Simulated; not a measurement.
# Tl5O3C, r2SCAN: a self-consistent calculation at fixed positions

Program: an electronic-structure code (development build), plane waves with its own PAW datasets. The system is an isolated atom, molecule or cluster in a periodic box.

## Input

Lengths are in Å, energies in eV and positions fractional. Keys for the starting density, mixing and convergence are left out.

```yaml
crystal:
  lattice:
    - [14.113093, 0.0, 0.0]
    - [0.0, 14.113093, 0.0]
    - [0.0, 0.0, 14.113093]
  atoms:
    - { symbol: Tl, position: [0.539422641, 0.358841131, 0.288280598] }
    - { symbol: O, position: [0.413132367, 0.510786077, 0.5] }
    - { symbol: O, position: [0.534385889, 0.423289061, 0.5] }
    - { symbol: Tl, position: [0.539422641, 0.358841131, 0.711719402] }
    - { symbol: Tl, position: [0.3945013, 0.693075257, 0.5] }
    - { symbol: C, position: [0.5, 0.5, 0.5] }
    - { symbol: Tl, position: [0.383395813, 0.318158375, 0.5] }
    - { symbol: Tl, position: [0.719758732, 0.500268533, 0.5] }
    - { symbol: O, position: [0.555119634, 0.571429789, 0.5] }
kpoints:
  mp_grid: { grid: [1, 1, 1], shift: [0.0, 0.0, 0.0] }
magnetization:
  spin_polarized: true
scf:
  occupations: { method: fermi_dirac }
hamiltonian:
  pseudopotentials: { kind: paw }
  xc: r2scan
basis:
  ecutwfc: 500
```

## Result

- Free energy: -59243.7399 eV per cell, -6582.6378 eV per atom (its zero depends on the PAW datasets)
- Energy extrapolated to zero smearing: -59243.6340 eV per cell
- Valence electrons: 87
- k-points at the start of the run: 1 (the crystal's symmetry wasn't imposed)
- Spin: collinear
- Total spin moment of the cell: about 0.3 μB

Electrons near each atom are the smooth valence density's integral over a sphere (radii in Å: Tl 1.40, O 0.95, C 1.06). The spheres may overlap, only waves up to 11 Å⁻¹ are summed, and the values aren't ionic charges. The spin moments are the program's own, from other spheres that don't overlap.

| Atom | Electrons | Spin moment, μB |
|---|---|---|
| Tl 1 | 11.14 | -0.18 |
| O 2 | 6.03 | 0.00 |
| O 3 | 6.12 | 0.00 |
| Tl 4 | 11.14 | 0.18 |
| Tl 5 | 11.11 | 0.02 |
| C 6 | 6.71 | 0.00 |
| Tl 7 | 11.14 | 0.00 |
| Tl 8 | 11.12 | 0.00 |
| O 9 | 5.97 | 0.00 |

Long-wave Fourier components of the smooth valence density, as its integral over the cell times exp(-iG·r), in electrons:

| h k l | d, Å | Re | Im |
|---|---|---|---|
| 0 0 1 | 14.113 | -65.3 | 0.01 |
| 0 1 0 | 14.113 | -58.5 | -19.0 |
| 1 0 0 | 14.113 | -66.3 | 2.57 |
| 0 1 1 | 9.979 | 45.2 | 4.10 |
| 0 1 -1 | 9.979 | 45.2 | 4.11 |
| 1 0 1 | 9.979 | 46.6 | 2.05 |
| 1 0 -1 | 9.979 | 46.6 | 2.06 |
| 1 1 0 | 9.979 | 47.1 | 7.86 |
| 1 -1 0 | 9.979 | 39.2 | -27.0 |
| 1 1 1 | 8.148 | -31.6 | 2.89 |
| 1 1 -1 | 8.148 | -31.6 | 2.87 |
| 1 -1 1 | 8.148 | -30.6 | 9.90 |
| 1 -1 -1 | 8.148 | -30.6 | 9.90 |
| 0 0 2 | 7.056 | 34.4 | 0.00 |

This state isn't known to be the ground state.
